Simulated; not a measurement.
# TmB2Ni3, a composed functional: a self-consistent calculation at fixed positions

Program: an electronic-structure code (development build), plane waves with its own PAW datasets. The cell is a known structure type with other elements put in, then strained and with its atoms displaced. It was generated, and needn't be a real material.

## Input

Lengths are in Å, energies in eV and positions fractional. Keys for the starting density, mixing and convergence are left out.

```yaml
crystal:
  lattice:
    - [2.568006, 4.262345, 0.056062]
    - [-2.446211, 4.192027, 0.103153]
    - [-0.028446, 0.055528, 3.068889]
  atoms:
    - { symbol: Tm, position: [0.977476, 0.022205, 0.999612] }
    - { symbol: B, position: [0.324002, 0.361705, 0.994502] }
    - { symbol: B, position: [0.679739, 0.643305, 0.990839] }
    - { symbol: Ni, position: [0.469468, 0.521326, 0.431421] }
    - { symbol: Ni, position: [0.526318, 0.957178, 0.458334] }
    - { symbol: Ni, position: [0.985434, 0.488586, 0.541706] }
kpoints:
  mp_grid: { grid: [4, 4, 6], shift: [0.0, 0.0, 0.0] }
magnetization:
  spin_polarized: false
scf:
  occupations: { method: fermi_dirac }
  lower_state_search: "off"
hamiltonian:
  pseudopotentials: { kind: paw }
  xc: { exchange: { pbe: 0.22, b88: 0.78 }, correlation: pbesol }
basis:
  ecutwfc: 420
```

## Result

- Free energy: -30819.7547 eV per cell, -5136.6258 eV per atom (its zero depends on the PAW datasets)
- Energy extrapolated to zero smearing: -30819.5445 eV per cell
- Valence electrons: 83
- k-points at the start of the run: 52
- Spin: not polarised

Electrons near each atom are the smooth valence density's integral over a sphere (radii in Å: Tm 1.40, B 1.15, Ni 1.38). The spheres may overlap, only waves up to 11 Å⁻¹ are summed, and the values aren't ionic charges.

| Atom | Electrons |
|---|---|
| Tm 1 | 21.14 |
| B 2 | 2.97 |
| B 3 | 3.20 |
| Ni 4 | 18.55 |
| Ni 5 | 18.26 |
| Ni 6 | 18.43 |

Long-wave Fourier components of the smooth valence density, as its integral over the cell times exp(-iG·r), in electrons:

| h k l | d, Å | Re | Im |
|---|---|---|---|
| 1 0 0 | 4.366 | 1.57 | 3.72 |
| 0 1 0 | 4.257 | -0.07 | 2.56 |
| 1 1 0 | 4.224 | 1.63 | -3.15 |
| 0 0 1 | 3.067 | -20.2 | -5.61 |
| 0 1 1 | 2.531 | 26.1 | -7.00 |
| 1 1 1 | 2.527 | 26.3 | -2.65 |
| 1 0 1 | 2.512 | 23.2 | 12.6 |
| 1 0 -1 | 2.507 | 24.7 | -10.4 |
| 1 -1 0 | 2.506 | 3.46 | 12.8 |
| 2 1 0 | 2.486 | 4.15 | -5.02 |
| 0 1 -1 | 2.448 | 22.1 | -4.48 |
| 1 1 -1 | 2.439 | 24.7 | 7.61 |
| 1 2 0 | 2.425 | 3.68 | -2.67 |
| 2 0 0 | 2.183 | 43.2 | 6.10 |

This state isn't known to be the ground state.
